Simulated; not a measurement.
# Rb2B2H8, r2SCAN: a self-consistent calculation at fixed positions

Program: an electronic-structure code (development build), plane waves with its own PAW datasets. The cell is strained, with displaced atoms. It was generated, and needn't be a real material.

## Input

Lengths are in Å, energies in eV and positions fractional. Keys for the starting density, mixing and convergence are left out.

```yaml
crystal:
  lattice:
    - [0.008369, 5.082189, 0.009271]
    - [5.082164, 0.008369, -0.01122]
    - [2.554026, 2.538041, -3.985429]
  atoms:
    - { symbol: Rb, position: [0.216298, 0.238646, 0.532254] }
    - { symbol: Rb, position: [0.772558, 0.758875, 0.473823] }
    - { symbol: B, position: [0.481028, 0.992105, 0.006535] }
    - { symbol: B, position: [0.000689, 0.488871, 0.001486] }
    - { symbol: H, position: [0.448506, 0.198365, 0.851811] }
    - { symbol: H, position: [0.787295, 0.30712, 0.153892] }
    - { symbol: H, position: [0.691088, 0.942407, 0.845184] }
    - { symbol: H, position: [0.036284, 0.543271, 0.16338] }
    - { symbol: H, position: [0.540696, 0.055683, 0.169039] }
    - { symbol: H, position: [0.215928, 0.476666, 0.845739] }
    - { symbol: H, position: [0.278661, 0.818832, 0.162337] }
    - { symbol: H, position: [0.92956, 0.674823, 0.869154] }
kpoints:
  mp_grid: { grid: [4, 4, 5], shift: [0.5, 0.5, 0.5] }
magnetization:
  spin_polarized: false
scf:
  occupations: { method: gaussian, width: 0.0442 }
  lower_state_search: "off"
hamiltonian:
  pseudopotentials: { kind: paw }
  xc: r2scan
basis:
  ecutwfc: 500
```

## Result

- Free energy: -6997.2748 eV per cell, -583.1062 eV per atom (its zero depends on the PAW datasets)
- Energy extrapolated to zero smearing: -6997.2748 eV per cell
- Valence electrons: 32
- k-points at the start of the run: 40
- Spin: not polarised

Electrons near each atom are the smooth valence density's integral over a sphere (radii in Å: Rb 1.40, B 1.15, H 0.66). The spheres may overlap, only waves up to 11 Å⁻¹ are summed, and the values aren't ionic charges.

| Atom | Electrons |
|---|---|
| Rb 1 | 7.55 |
| Rb 2 | 7.57 |
| B 3 | 4.21 |
| B 4 | 4.37 |
| H 5 | 0.94 |
| H 6 | 0.92 |
| H 7 | 0.87 |
| H 8 | 0.89 |
| H 9 | 0.81 |
| H 10 | 0.95 |
| H 11 | 0.99 |
| H 12 | 0.93 |

Long-wave Fourier components of the smooth valence density, as its integral over the cell times exp(-iG·r), in electrons:

| h k l | d, Å | Re | Im |
|---|---|---|---|
| 0 1 1 | 4.293 | 1.15 | -0.23 |
| 1 0 0 | 4.292 | 2.01 | -0.13 |
| 1 0 1 | 4.278 | 0.10 | -0.33 |
| 0 1 0 | 4.276 | 0.62 | 0.02 |
| 0 0 1 | 3.984 | -2.95 | -0.08 |
| 1 1 1 | 3.600 | 3.13 | -0.16 |
| 1 -1 0 | 3.588 | 2.97 | -0.13 |
| 1 -1 -1 | 2.674 | -10.4 | -2.90 |
| 1 1 2 | 2.672 | -11.1 | -2.45 |
| 1 1 0 | 2.670 | -11.0 | 1.44 |
| 1 -1 1 | 2.659 | -11.2 | 1.94 |
| 2 0 1 | 2.541 | 8.57 | 0.58 |
| 0 2 1 | 2.541 | 9.27 | 0.12 |
| 0 1 2 | 2.358 | -1.92 | -0.09 |

This state isn't known to be the ground state.
